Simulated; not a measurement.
# ThH2, a composed functional: a self-consistent calculation at fixed positions

Program: an electronic-structure code (development build), plane waves with its own PAW datasets. The cell matches entry 2310939 of the Crystallography Open Database, at 1.015 times its volume per atom.

## Input

Lengths are in Å, energies in eV and positions fractional. Keys for the starting density, mixing and convergence are left out.

```yaml
crystal:
  lattice:
    - [-2.060098, 2.060098, 2.527389]
    - [2.060098, -2.060098, 2.527389]
    - [2.060098, 2.060098, -2.527389]
  atoms:
    - { symbol: Th, position: [0.0, 0.0, 0.0] }
    - { symbol: H, position: [0.75, 0.25, 0.5] }
    - { symbol: H, position: [0.25, 0.75, 0.5] }
kpoints:
  mp_grid: { grid: [6, 6, 6], shift: [0.0, 0.0, 0.0] }
magnetization:
  spin_polarized: false
scf:
  occupations: { method: fermi_dirac }
  lower_state_search: "off"
hamiltonian:
  pseudopotentials: { kind: paw }
  xc: { exchange: r2scan, correlation: pbesol }
basis:
  ecutwfc: 500
```

## Result

- Free energy: -13294.4454 eV per cell, -4431.4818 eV per atom (its zero depends on the PAW datasets)
- Energy extrapolated to zero smearing: -13294.4289 eV per cell
- Valence electrons: 14
- k-points at the start of the run: 30
- Spin: not polarised

Electrons near each atom are the smooth valence density's integral over a sphere (radii in Å: Th 1.40, H 0.66). The spheres may overlap, only waves up to 11 Å⁻¹ are summed, and the values aren't ionic charges.

| Atom | Electrons |
|---|---|
| Th 1 | 8.46 |
| H 2 | 0.70 |
| H 3 | 0.70 |

Long-wave Fourier components of the smooth valence density, as its integral over the cell times exp(-iG·r), in electrons:

| h k l | d, Å | Re | Im |
|---|---|---|---|
| 0 1 0 | 3.194 | 4.15 | 0.00 |
| 0 1 -1 | 3.194 | 4.15 | 0.00 |
| 1 0 0 | 3.194 | 4.15 | 0.00 |
| 1 0 -1 | 3.194 | 4.15 | 0.00 |
| 0 0 1 | 2.913 | 2.15 | 0.00 |
| 1 -1 0 | 2.913 | 2.15 | 0.00 |
| 1 1 -1 | 2.527 | 1.30 | 0.00 |
| 1 -1 1 | 2.060 | 2.25 | 0.00 |
| 1 -1 -1 | 2.060 | 2.25 | 0.00 |
| 0 2 -1 | 1.909 | 1.75 | 0.00 |
| 1 1 0 | 1.909 | 1.75 | 0.00 |
| 1 1 -2 | 1.909 | 1.75 | 0.00 |
| 2 0 -1 | 1.909 | 1.75 | 0.00 |
| 0 1 1 | 1.731 | 0.33 | 0.00 |

This state isn't known to be the ground state.
